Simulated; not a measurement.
# Fe2LiPd, PBEsol: a self-consistent calculation at fixed positions

Program: an electronic-structure code (development build), plane waves with its own PAW datasets. The cell is a known structure type with other elements put in, then strained and with its atoms displaced. It was generated, and needn't be a real material.

## Input

Lengths are in Å, energies in eV and positions fractional. Keys for the starting density, mixing and convergence are left out.

```yaml
crystal:
  lattice:
    - [0.008548, 3.07068, 3.018212]
    - [2.977385, 0.081627, 2.945133]
    - [3.043006, 3.063222, 0.016006]
  atoms:
    - { symbol: Fe, position: [0.238054, 0.269473, 0.256965], spin: 4.0 }
    - { symbol: Fe, position: [0.714208, 0.773314, 0.738095], spin: 4.0 }
    - { symbol: Li, position: [0.016608, 0.070996, 0.969115] }
    - { symbol: Pd, position: [0.482472, 0.49623, 0.506452], spin: 1.0 }
kpoints:
  mp_grid: { grid: [5, 5, 5], shift: [0.5, 0.0, 0.5] }
magnetization:
  spin_polarized: true
scf:
  occupations: { method: gaussian, width: 0.0315 }
hamiltonian:
  pseudopotentials: { kind: paw }
  xc: pbesol
basis:
  ecutwfc: 420
```

## Result

- Free energy: -16006.0811 eV per cell, -4001.5203 eV per atom (its zero depends on the PAW datasets)
- Energy extrapolated to zero smearing: -16006.0800 eV per cell
- Valence electrons: 53
- k-points at the start of the run: 63
- Spin: collinear
- Total spin moment of the cell: about 6.3 μB

Electrons near each atom are the smooth valence density's integral over a sphere (radii in Å: Fe 1.40, Li 1.40, Pd 1.40). The spheres may overlap, only waves up to 11 Å⁻¹ are summed, and the values aren't ionic charges. The spin moments are the program's own, from other spheres that don't overlap.

| Atom | Electrons | Spin moment, μB |
|---|---|---|
| Fe 1 | 15.42 | 2.97 |
| Fe 2 | 15.45 | 2.92 |
| Li 3 | 3.23 | -0.01 |
| Pd 4 | 17.51 | 0.45 |

Long-wave Fourier components of the smooth valence density, as its integral over the cell times exp(-iG·r), in electrons:

| h k l | d, Å | Re | Im |
|---|---|---|---|
| 1 1 1 | 3.506 | -7.95 | -1.85 |
| 1 0 0 | 3.494 | -12.6 | -1.92 |
| 0 0 1 | 3.481 | -12.3 | 0.92 |
| 0 1 0 | 3.381 | -10.6 | -1.24 |
| 1 0 1 | 3.024 | -8.80 | -2.75 |
| 0 1 1 | 3.005 | -9.12 | 2.03 |
| 1 1 0 | 2.972 | -9.56 | 0.20 |
| 1 1 2 | 2.159 | 27.3 | 1.01 |
| 2 1 1 | 2.152 | 26.6 | 4.12 |
| 1 0 -1 | 2.134 | 27.0 | 3.14 |
| 1 -1 0 | 2.105 | 26.1 | 6.10 |
| 1 2 1 | 2.093 | 26.0 | -1.97 |
| 0 1 -1 | 2.089 | 26.2 | -3.00 |
| 2 1 2 | 1.845 | -8.82 | -2.15 |

This state isn't known to be the ground state.
